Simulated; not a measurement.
# AuI6, PBE: a self-consistent calculation at fixed positions

Program: an electronic-structure code (development build), plane waves with its own PAW datasets. The system is an isolated atom, molecule or cluster in a periodic box.

## Input

Lengths are in Å, energies in eV and positions fractional. Keys for the starting density, mixing and convergence are left out.

```yaml
crystal:
  lattice:
    - [14.60695, 0.0, 0.0]
    - [0.0, 14.532662, 0.0]
    - [0.0, 0.0, 14.72943]
  atoms:
    - { symbol: Au, position: [0.499617299, 0.496424313, 0.500154386] }
    - { symbol: I, position: [0.68280435, 0.537708537, 0.518386413] }
    - { symbol: I, position: [0.457528835, 0.681182902, 0.524917538] }
    - { symbol: I, position: [0.31719565, 0.457304166, 0.480676176] }
    - { symbol: I, position: [0.543703567, 0.318817098, 0.477721299] }
    - { symbol: I, position: [0.488993517, 0.472361369, 0.685441941] }
    - { symbol: I, position: [0.513418649, 0.527873991, 0.314558059] }
kpoints:
  mp_grid: { grid: [1, 1, 1], shift: [0.0, 0.0, 0.0] }
magnetization:
  spin_polarized: false
scf:
  occupations: { method: gaussian, width: 0.0229 }
  lower_state_search: "off"
hamiltonian:
  pseudopotentials: { kind: paw }
  xc: pbe
basis:
  ecutwfc: 420
```

## Result

- Free energy: -58224.6550 eV per cell, -8317.8079 eV per atom (its zero depends on the PAW datasets)
- Energy extrapolated to zero smearing: -58224.6429 eV per cell
- Valence electrons: 121
- k-points at the start of the run: 1
- Spin: not polarised

Electrons near each atom are the smooth valence density's integral over a sphere (radii in Å: Au 1.40, I 1.40). The spheres may overlap, only waves up to 11 Å⁻¹ are summed, and the values aren't ionic charges.

| Atom | Electrons |
|---|---|
| Au 1 | 17.79 |
| I 2 | 14.98 |
| I 3 | 14.97 |
| I 4 | 14.98 |
| I 5 | 15.00 |
| I 6 | 14.98 |
| I 7 | 14.97 |

Long-wave Fourier components of the smooth valence density, as its integral over the cell times exp(-iG·r), in electrons:

| h k l | d, Å | Re | Im |
|---|---|---|---|
| 0 0 1 | 14.729 | -97.2 | 0.19 |
| 1 0 0 | 14.607 | -97.0 | 0.32 |
| 0 1 0 | 14.533 | -97.0 | -0.89 |
| 1 0 1 | 10.372 | 74.7 | -0.44 |
| 1 0 -1 | 10.372 | 74.6 | 0.07 |
| 0 1 1 | 10.345 | 74.9 | 0.85 |
| 0 1 -1 | 10.345 | 75.2 | 0.96 |
| 1 1 0 | 10.302 | 75.6 | 0.19 |
| 1 -1 0 | 10.302 | 75.5 | -0.91 |
| 1 1 1 | 8.442 | -55.1 | -0.09 |
| 1 1 -1 | 8.442 | -55.1 | -0.62 |
| 1 -1 1 | 8.442 | -53.5 | 0.75 |
| 1 -1 -1 | 8.442 | -55.7 | 0.85 |
| 0 0 2 | 7.365 | 55.1 | -0.35 |

This state isn't known to be the ground state.
